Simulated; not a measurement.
# Ir2C4, PBE: a self-consistent calculation at fixed positions

Program: an electronic-structure code (development build), plane waves with its own PAW datasets. The cell is a known structure type with other elements put in, at an estimated volume. It was generated, and needn't be a real material.

## Input

Lengths are in Å, energies in eV and positions fractional. Keys for the starting density, mixing and convergence are left out.

```yaml
crystal:
  lattice:
    - [2.70044094, 2.3790587, 0.0]
    - [2.70044094, -2.3790587, 0.0]
    - [2.3577826, 0.0, -4.1457278]
  atoms:
    - { symbol: Ir, position: [0.5, 0.0, 0.0], spin: 1, spin_axis: [-0.30432, 0.44478, -0.84235] }
    - { symbol: Ir, position: [0.0, 0.5, 0.5], spin: 1, spin_axis: [0.83363, 0.54357, 0.09789] }
    - { symbol: C, position: [0.31402, 0.0838, 0.66391] }
    - { symbol: C, position: [0.9162, 0.68598, 0.83609] }
    - { symbol: C, position: [0.68598, 0.9162, 0.33609] }
    - { symbol: C, position: [0.0838, 0.31402, 0.16391] }
kpoints:
  mp_grid: { grid: [5, 5, 4], shift: [0.5, 0.5, 0.5] }
magnetization:
  noncollinear: true
  spin_orbit: false
scf:
  occupations: { method: gaussian, width: 0.0102 }
hamiltonian:
  pseudopotentials: { kind: paw }
  xc: pbe
basis:
  ecutwfc: 420
```

## Result

- Free energy: -24861.0091 eV per cell, -4143.5015 eV per atom (its zero depends on the PAW datasets)
- Energy extrapolated to zero smearing: -24861.0090 eV per cell
- Valence electrons: 50
- k-points at the start of the run: 30
- Spin: spinor wavefunctions
- Total spin moment of the cell: about (0.0, 0.1, 0.0) μB

Electrons near each atom are the smooth valence density's integral over a sphere (radii in Å: Ir 1.40, C 1.06). The spheres may overlap, only waves up to 11 Å⁻¹ are summed, and the values aren't ionic charges. The spin moments are the program's own, under a smooth weight round each atom that overlaps its neighbours', so an atom can show some of a neighbour's spin and they needn't add up to the total.

| Atom | Electrons | Spin moment (x, y, z), μB |
|---|---|---|
| Ir 1 | 17.42 | 0.00, 0.01, -0.01 |
| Ir 2 | 17.42 | 0.00, 0.01, -0.01 |
| C 3 | 4.16 | 0.01, 0.01, -0.01 |
| C 4 | 4.16 | 0.01, 0.01, -0.01 |
| C 5 | 4.16 | 0.01, 0.01, -0.01 |
| C 6 | 4.16 | 0.01, 0.01, -0.01 |

Long-wave Fourier components of the smooth valence density, as its integral over the cell times exp(-iG·r), in electrons:

| h k l | d, Å | Re | Im |
|---|---|---|---|
| 0 1 0 | 3.342 | 2.35 | 0.00 |
| 1 0 0 | 3.342 | 2.35 | 0.00 |
| 0 1 1 | 3.212 | 16.2 | 0.00 |
| 1 0 1 | 3.212 | -16.2 | 0.00 |
| 1 -1 0 | 2.379 | -14.1 | 0.00 |
| 1 1 0 | 2.347 | -20.3 | 0.00 |
| 0 1 -1 | 2.244 | 13.1 | 0.00 |
| 1 0 -1 | 2.244 | -13.1 | 0.00 |
| 1 1 2 | 2.177 | -13.9 | 0.00 |
| 0 1 2 | 2.129 | -3.98 | 0.00 |
| 1 0 2 | 2.129 | -3.98 | 0.00 |
| 0 0 2 | 2.073 | 9.70 | 0.00 |
| 1 -1 1 | 2.063 | 4.27 | 0.00 |
| 1 -1 -1 | 2.063 | -4.27 | 0.00 |

This state isn't known to be the ground state.
